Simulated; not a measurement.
# Hg2O4K4, PBE: a self-consistent calculation at fixed positions

Program: an electronic-structure code (development build), plane waves with its own PAW datasets. The cell is strained, with displaced atoms. It was generated, and needn't be a real material.

## Input

Lengths are in Å, energies in eV and positions fractional. Keys for the starting density, mixing and convergence are left out.

```yaml
crystal:
  lattice:
    - [-0.153444, 8.072779, -0.05477]
    - [3.892294, -0.076722, 0.05058]
    - [1.817633, 2.028645, -6.696602]
  atoms:
    - { symbol: Hg, position: [0.978388, 0.965901, 0.022013] }
    - { symbol: Hg, position: [0.491197, 0.996681, 0.036236] }
    - { symbol: O, position: [0.076378, 0.161289, 0.763825] }
    - { symbol: O, position: [0.588504, 0.200198, 0.669361] }
    - { symbol: O, position: [0.424583, 0.876629, 0.293579] }
    - { symbol: O, position: [0.937723, 0.799317, 0.273037] }
    - { symbol: K, position: [0.150508, 0.296054, 0.311524] }
    - { symbol: K, position: [0.688425, 0.313157, 0.316961] }
    - { symbol: K, position: [0.318824, 0.668127, 0.680557] }
    - { symbol: K, position: [0.836554, 0.624912, 0.685373] }
kpoints:
  mp_grid: { grid: [3, 5, 3], shift: [0.0, 0.5, 0.0] }
magnetization:
  spin_polarized: false
scf:
  occupations: { method: fermi_dirac }
  lower_state_search: "off"
hamiltonian:
  pseudopotentials: { kind: paw }
  xc: pbe
basis:
  ecutwfc: 420
```

## Result

- Free energy: -36044.2514 eV per cell, -3604.4251 eV per atom (its zero depends on the PAW datasets)
- Energy extrapolated to zero smearing: -36044.2512 eV per cell
- Valence electrons: 100
- k-points at the start of the run: 23
- Spin: not polarised

Electrons near each atom are the smooth valence density's integral over a sphere (radii in Å: Hg 1.40, O 0.95, K 1.40). The spheres may overlap, only waves up to 11 Å⁻¹ are summed, and the values aren't ionic charges.

| Atom | Electrons |
|---|---|
| Hg 1 | 19.87 |
| Hg 2 | 19.13 |
| O 3 | 5.77 |
| O 4 | 5.45 |
| O 5 | 5.79 |
| O 6 | 5.89 |
| K 7 | 7.88 |
| K 8 | 7.94 |
| K 9 | 7.88 |
| K 10 | 7.88 |

Long-wave Fourier components of the smooth valence density, as the integral over the cell of the density times exp(-iG·r), in electrons:

| h k l | d, Å | Re | Im |
|---|---|---|---|
| 1 0 0 | 7.698 | 2.69 | 2.01 |
| 0 0 1 | 6.706 | 17.9 | -6.88 |
| 1 0 1 | 6.030 | 3.70 | 1.04 |
| 1 0 -1 | 4.440 | 2.13 | -1.22 |
| 2 0 1 | 3.877 | 30.0 | -1.65 |
| 2 0 0 | 3.849 | 27.7 | 4.54 |
| 0 1 0 | 3.761 | 27.0 | 0.78 |
| 0 1 1 | 3.709 | 29.2 | -4.83 |
| 1 -1 0 | 3.540 | -3.65 | -5.06 |
| 1 0 2 | 3.479 | -1.18 | 8.02 |
| 1 1 1 | 3.416 | -0.55 | 6.94 |
| 0 0 2 | 3.353 | -6.46 | -9.26 |
| 1 -1 -1 | 3.272 | 5.16 | -1.61 |
| 1 1 0 | 3.239 | -0.75 | 0.98 |

This state isn't known to be the ground state.
